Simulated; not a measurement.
# Ni6C2, r2SCAN: a self-consistent calculation at fixed positions

Program: an electronic-structure code (development build), plane waves with its own PAW datasets. The cell is a slab in vacuum. It was generated, and needn't be a real material.

## Input

Lengths are in Å, energies in eV and positions fractional. Keys for the starting density, mixing and convergence are left out.

```yaml
crystal:
  lattice:
    - [4.91313, 0.0, 0.0]
    - [-0.050767, 4.501436, 0.0]
    - [0.0, 0.0, 11.843527]
  atoms:
    - { symbol: Ni, position: [0.687118, 0.866363, 0.069298] }
    - { symbol: Ni, position: [0.50591, 0.355466, 0.159907] }
    - { symbol: Ni, position: [0.375832, 0.862462, 0.244433] }
    - { symbol: Ni, position: [0.902789, 0.70074, 0.254722] }
    - { symbol: Ni, position: [0.006123, 0.180616, 0.165001] }
    - { symbol: Ni, position: [0.120616, 0.700478, 0.078775] }
    - { symbol: C, position: [0.996277, 0.050635, 0.021162] }
    - { symbol: C, position: [0.485579, 0.563441, 0.034348] }
kpoints:
  mp_grid: { grid: [4, 4, 1], shift: [0.0, 0.5, 0.0] }
magnetization:
  spin_polarized: false
scf:
  occupations: { method: gaussian, width: 0.0118 }
  lower_state_search: "off"
hamiltonian:
  pseudopotentials: { kind: paw }
  xc: r2scan
basis:
  ecutwfc: 500
```

## Result

- Free energy: -35564.4580 eV per cell, -4445.5572 eV per atom (its zero depends on the PAW datasets)
- Energy extrapolated to zero smearing: -35564.4580 eV per cell
- Valence electrons: 116
- k-points at the start of the run: 8
- Spin: not polarised

Electrons near each atom are the smooth valence density's integral over a sphere (radii in Å: Ni 1.38, C 1.06). The spheres may overlap, only waves up to 11 Å⁻¹ are summed, and the values aren't ionic charges.

| Atom | Electrons |
|---|---|
| Ni 1 | 18.49 |
| Ni 2 | 17.93 |
| Ni 3 | 17.44 |
| Ni 4 | 17.43 |
| Ni 5 | 18.02 |
| Ni 6 | 18.19 |
| C 7 | 3.78 |
| C 8 | 3.85 |

Long-wave Fourier components of the smooth valence density, as its integral over the cell times exp(-iG·r), in electrons:

| h k l | d, Å | Re | Im |
|---|---|---|---|
| 0 0 1 | 11.844 | 57.6 | -82.3 |
| 0 0 2 | 5.922 | -22.0 | -58.6 |
| 1 0 0 | 4.913 | 7.22 | 1.41 |
| 1 0 1 | 4.538 | 2.28 | -1.79 |
| 1 0 -1 | 4.538 | 4.59 | 7.41 |
| 0 1 0 | 4.501 | 8.14 | 27.1 |
| 0 1 1 | 4.208 | 20.1 | 5.10 |
| 0 1 -1 | 4.208 | -12.1 | 14.7 |
| 0 0 3 | 3.948 | -20.5 | -4.61 |
| 1 0 2 | 3.781 | 0.57 | 2.69 |
| 1 0 -2 | 3.781 | -0.76 | 7.42 |
| 0 1 2 | 3.584 | -1.93 | -0.67 |
| 0 1 -2 | 3.584 | 1.59 | 2.48 |
| 1 -1 0 | 3.338 | 3.24 | -3.29 |

This state isn't known to be the ground state.
